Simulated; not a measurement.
# K2S2Au2, r2SCAN: a self-consistent calculation at fixed positions

Program: an electronic-structure code (development build), plane waves with its own PAW datasets. The cell is a known structure type with other elements put in, then strained and with its atoms displaced. It was generated, and needn't be a real material.

## Input

Lengths are in Å, energies in eV and positions fractional. Keys for the starting density, mixing and convergence are left out.

```yaml
crystal:
  lattice:
    - [3.24027, 3.888241, -0.056953]
    - [3.082995, -3.762253, 0.008786]
    - [0.049485, 0.054103, -6.34218]
  atoms:
    - { symbol: K, position: [0.379714, 0.629207, 0.756008] }
    - { symbol: K, position: [0.636194, 0.36167, 0.249281] }
    - { symbol: S, position: [0.781483, 0.226222, 0.754694] }
    - { symbol: S, position: [0.20948, 0.777503, 0.246195] }
    - { symbol: Au, position: [0.001062, 0.011475, 0.002893] }
    - { symbol: Au, position: [0.003917, 0.993872, 0.501823] }
kpoints:
  mp_grid: { grid: [4, 4, 3], shift: [0.0, 0.0, 0.0] }
magnetization:
  spin_polarized: false
scf:
  occupations: { method: cold, width: 0.019 }
  lower_state_search: "off"
hamiltonian:
  pseudopotentials: { kind: paw }
  xc: r2scan
basis:
  ecutwfc: 500
```

## Result

- Free energy: -31228.7467 eV per cell, -5204.7911 eV per atom (its zero depends on the PAW datasets)
- Energy extrapolated to zero smearing: -31228.7467 eV per cell
- Valence electrons: 68
- k-points at the start of the run: 26
- Spin: not polarised

Electrons near each atom are the smooth valence density's integral over a sphere (radii in Å: K 1.40, S 1.32, Au 1.40). The spheres may overlap, only waves up to 11 Å⁻¹ are summed, and the values aren't ionic charges.

| Atom | Electrons |
|---|---|
| K 1 | 7.85 |
| K 2 | 7.85 |
| S 3 | 5.48 |
| S 4 | 5.53 |
| Au 5 | 18.01 |
| Au 6 | 18.01 |

Long-wave Fourier components of the smooth valence density, as the integral over the cell of the density times exp(-iG·r), in electrons:

| h k l | d, Å | Re | Im |
|---|---|---|---|
| 0 0 1 | 6.341 | 0.60 | -0.11 |
| 1 0 0 | 4.970 | 24.0 | 0.05 |
| 0 1 0 | 4.777 | 23.4 | -0.81 |
| 1 0 1 | 3.955 | 1.35 | -0.61 |
| 1 0 -1 | 3.869 | -1.70 | 0.88 |
| 1 -1 0 | 3.822 | 20.0 | -0.18 |
| 0 1 1 | 3.817 | -1.99 | -1.86 |
| 0 1 -1 | 3.814 | 1.65 | -0.99 |
| 1 -1 1 | 3.298 | -13.2 | 2.49 |
| 1 -1 -1 | 3.250 | 12.7 | 1.13 |
| 0 0 2 | 3.171 | 8.09 | -0.35 |
| 1 1 0 | 3.159 | 40.3 | -0.93 |
| 1 1 1 | 2.845 | 0.90 | -1.12 |
| 1 1 -1 | 2.811 | -0.30 | -0.94 |

This state isn't known to be the ground state.
